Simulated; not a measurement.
# SnCs2I6, HSE06: a self-consistent calculation at fixed positions

Program: an electronic-structure code (development build), plane waves with its own PAW datasets. The cell is a known structure type with other elements put in, at an estimated volume. It was generated, and needn't be a real material.

## Input

Lengths are in Å, energies in eV and positions fractional. Keys for the starting density, mixing and convergence are left out.

```yaml
crystal:
  lattice:
    - [0.0, 5.791925, 5.791925]
    - [5.791925, 0.0, 5.791925]
    - [5.791925, 5.791925, 0.0]
  atoms:
    - { symbol: Sn, position: [0.0, 0.0, 0.0] }
    - { symbol: Cs, position: [0.25, 0.25, 0.25] }
    - { symbol: Cs, position: [0.75, 0.75, 0.75] }
    - { symbol: I, position: [0.765, 0.235, 0.235] }
    - { symbol: I, position: [0.235, 0.765, 0.235] }
    - { symbol: I, position: [0.235, 0.765, 0.765] }
    - { symbol: I, position: [0.765, 0.235, 0.765] }
    - { symbol: I, position: [0.235, 0.235, 0.765] }
    - { symbol: I, position: [0.765, 0.765, 0.235] }
kpoints:
  mp_grid: { grid: [2, 2, 2], shift: [0, 0, 0] }
magnetization:
  spin_polarized: false
scf:
  occupations: { method: gaussian, width: 0.1573 }
hamiltonian:
  pseudopotentials: { kind: paw }
  xc: hse06
basis:
  ecutwfc: 420
```

## Result

The hybrid ran on the mesh above. Its free energy and density were then corrected to a 3×3×3 mesh, by adding the change that a PBE run showed between the two meshes.

- Free energy: -62493.4783 eV per cell, -6943.7198 eV per atom (its zero depends on the PAW datasets)
- Valence electrons: 134
- k-points at the start of the run: 3
- Spin: not polarised

Electrons near each atom are the smooth valence density's integral over a sphere (radii in Å: Sn 1.40, Cs 1.40, I 1.40). The spheres may overlap, only waves up to 11 Å⁻¹ are summed, and the values aren't ionic charges.

| Atom | Electrons |
|---|---|
| Sn 1 | 12.31 |
| Cs 2 | 6.69 |
| Cs 3 | 6.69 |
| I 4 | 15.15 |
| I 5 | 15.15 |
| I 6 | 15.15 |
| I 7 | 15.15 |
| I 8 | 15.15 |
| I 9 | 15.15 |

Long-wave Fourier components of the smooth valence density, as its integral over the cell times exp(-iG·r), in electrons:

| h k l | d, Å | Re | Im |
|---|---|---|---|
| 0 0 1 | 6.688 | 20.7 | 0.00 |
| 0 1 0 | 6.688 | 20.7 | 0.00 |
| 1 0 0 | 6.688 | 20.7 | 0.00 |
| 1 1 1 | 6.688 | 20.7 | 0.00 |
| 0 1 1 | 5.792 | 28.4 | 0.00 |
| 1 0 1 | 5.792 | 28.4 | 0.00 |
| 1 1 0 | 5.792 | 28.4 | 0.00 |
| 0 1 -1 | 4.096 | -4.95 | 0.00 |
| 1 0 -1 | 4.096 | -4.95 | 0.00 |
| 1 1 2 | 4.096 | -4.95 | 0.00 |
| 1 2 1 | 4.096 | -4.95 | 0.00 |
| 1 -1 0 | 4.096 | -4.95 | 0.00 |
| 2 1 1 | 4.096 | -4.95 | 0.00 |
| 1 1 -1 | 3.493 | 6.98 | 0.00 |

This state isn't known to be the ground state.
